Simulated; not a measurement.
# I2N2U2, r2SCAN0: a self-consistent calculation at fixed positions

Program: an electronic-structure code (development build), plane waves with its own PAW datasets. The cell matches entry 1537498 of the Crystallography Open Database, at 1.028 times its volume per atom.

## Input

Lengths are in Å, energies in eV and positions fractional. Keys for the starting density, mixing and convergence are left out.

```yaml
crystal:
  lattice:
    - [4.027364, 0.0, 0.0]
    - [0.0, 4.027364, 0.0]
    - [0.0, 0.0, 9.292208]
  atoms:
    - { symbol: I, position: [0.0, 0.5, 0.669] }
    - { symbol: I, position: [0.5, 0.0, 0.331] }
    - { symbol: "N", position: [0.0, 0.0, 0.0] }
    - { symbol: "N", position: [0.5, 0.5, 0.0] }
    - { symbol: U, position: [0.0, 0.5, 0.121], spin: 2.0 }
    - { symbol: U, position: [0.5, 0.0, 0.879], spin: 2.0 }
kpoints:
  mp_grid: { grid: [5, 5, 2], shift: [0, 0, 0] }
magnetization:
  spin_polarized: true
scf:
  occupations: { method: fermi_dirac }
hamiltonian:
  pseudopotentials: { kind: paw }
  xc: r2scan0
basis:
  ecutwfc: 500
```

## Result

- Free energy: -44023.8201 eV per cell, -7337.3034 eV per atom (its zero depends on the PAW datasets)
- Energy extrapolated to zero smearing: -44023.8201 eV per cell
- Valence electrons: 72
- k-points at the start of the run: 12
- Spin: collinear
- Total spin moment of the cell: about 4.0 μB

Electrons near each atom are the smooth valence density's integral over a sphere (radii in Å: I 1.40, N 1.02, U 1.40). The spheres may overlap, only waves up to 11 Å⁻¹ are summed, and the values aren't ionic charges. The spin moments are the program's own, from other spheres that don't overlap.

| Atom | Electrons | Spin moment, μB |
|---|---|---|
| I 1 | 15.15 | -0.01 |
| I 2 | 15.15 | -0.01 |
| N 3 | 5.07 | -0.08 |
| N 4 | 5.07 | -0.08 |
| U 5 | 10.91 | 1.73 |
| U 6 | 10.91 | 1.73 |

Long-wave Fourier components of the smooth valence density, as the integral over the cell of the density times exp(-iG·r), in electrons:

| h k l | d, Å | Re | Im |
|---|---|---|---|
| 0 0 1 | 9.292 | 12.2 | 0.00 |
| 0 0 2 | 4.646 | -4.14 | 0.00 |
| 0 1 1 | 3.695 | 0.00 | -10.8 |
| 0 1 -1 | 3.695 | 0.00 | 10.8 |
| 1 0 1 | 3.695 | 0.00 | 10.8 |
| 1 0 -1 | 3.695 | 0.00 | -10.8 |
| 0 0 3 | 3.097 | 20.6 | 0.00 |
| 0 1 2 | 3.043 | 0.00 | 28.6 |
| 0 1 -2 | 3.043 | 0.00 | -28.6 |
| 1 0 2 | 3.043 | 0.00 | -28.6 |
| 1 0 -2 | 3.043 | 0.00 | 28.6 |
| 1 1 0 | 2.848 | -22.5 | 0.00 |
| 1 -1 0 | 2.848 | -22.5 | 0.00 |
| 1 1 1 | 2.723 | 8.80 | 0.00 |

This state isn't known to be the ground state. An open f shell has many self-consistent states, and a run often ends in a higher one.
